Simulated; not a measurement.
# N2Ca4Cl2O6, a composed functional: a self-consistent calculation at fixed positions

Program: an electronic-structure code (development build), plane waves with its own PAW datasets. The cell is a known structure type with other elements put in, at an estimated volume. It was generated, and needn't be a real material.

## Input

Lengths are in Å, energies in eV and positions fractional. Keys for the starting density, mixing and convergence are left out.

```yaml
crystal:
  lattice:
    - [3.675778, 0.0, 0.0]
    - [-1.837889, 3.183318, 0.0]
    - [0.0, 0.0, 17.634184]
  atoms:
    - { symbol: "N", position: [0.66667, 0.33333, 0.75] }
    - { symbol: "N", position: [0.33333, 0.66667, 0.25] }
    - { symbol: Ca, position: [0.33333, 0.66667, 0.60842] }
    - { symbol: Ca, position: [0.66667, 0.33333, 0.10842] }
    - { symbol: Ca, position: [0.33333, 0.66667, 0.89158] }
    - { symbol: Ca, position: [0.66667, 0.33333, 0.39158] }
    - { symbol: Cl, position: [0.0, 0.0, 0.5] }
    - { symbol: Cl, position: [0.0, 0.0, 0.0] }
    - { symbol: O, position: [0.66667, 0.33333, 0.6353] }
    - { symbol: O, position: [0.33333, 0.66667, 0.1353] }
    - { symbol: O, position: [0.66667, 0.33333, 0.8647] }
    - { symbol: O, position: [0.33333, 0.66667, 0.3647] }
    - { symbol: O, position: [0.33333, 0.66667, 0.75] }
    - { symbol: O, position: [0.66667, 0.33333, 0.25] }
kpoints:
  mp_grid: { grid: [6, 6, 1], shift: [0.0, 0.0, 0.5] }
magnetization:
  spin_polarized: false
scf:
  occupations: { method: cold, width: 0.0672 }
  lower_state_search: "off"
hamiltonian:
  pseudopotentials: { kind: paw }
  xc: { exchange: r2scan, correlation: pbesol }
basis:
  ecutwfc: 500
```

## Result

- Free energy: -13662.8390 eV per cell, -975.9171 eV per atom (its zero depends on the PAW datasets)
- Energy extrapolated to zero smearing: -13662.8458 eV per cell
- Valence electrons: 100
- k-points at the start of the run: 7
- Spin: not polarised

Electrons near each atom are the smooth valence density's integral over a sphere (radii in Å: N 1.02, Ca 1.40, Cl 1.28, O 0.95). The spheres may overlap, only waves up to 11 Å⁻¹ are summed, and the values aren't ionic charges.

| Atom | Electrons |
|---|---|
| N 1 | 3.99 |
| N 2 | 3.99 |
| Ca 3 | 8.75 |
| Ca 4 | 8.75 |
| Ca 5 | 8.75 |
| Ca 6 | 8.75 |
| Cl 7 | 6.35 |
| Cl 8 | 6.35 |
| O 9 | 5.64 |
| O 10 | 5.64 |
| O 11 | 5.64 |
| O 12 | 5.64 |
| O 13 | 5.30 |
| O 14 | 5.30 |

Long-wave Fourier components of the smooth valence density, as its integral over the cell times exp(-iG·r), in electrons:

| h k l | d, Å | Re | Im |
|---|---|---|---|
| 0 0 2 | 8.817 | -3.53 | 0.00 |
| 0 0 4 | 4.409 | -19.2 | 0.00 |
| 0 1 0 | 3.183 | -21.4 | 0.00 |
| 1 0 0 | 3.183 | -21.4 | 0.00 |
| 1 -1 0 | 3.183 | -21.4 | 0.00 |
| 0 1 1 | 3.133 | -2.95 | 0.00 |
| 0 1 -1 | 3.133 | 2.95 | 0.00 |
| 1 0 1 | 3.133 | 2.95 | 0.00 |
| 1 0 -1 | 3.133 | -2.95 | 0.00 |
| 1 -1 1 | 3.133 | -2.95 | 0.00 |
| 1 -1 -1 | 3.133 | 2.95 | 0.00 |
| 0 1 2 | 2.994 | 13.3 | 0.00 |
| 0 1 -2 | 2.994 | 13.3 | 0.00 |
| 1 0 2 | 2.994 | 13.3 | 0.00 |

This state isn't known to be the ground state.
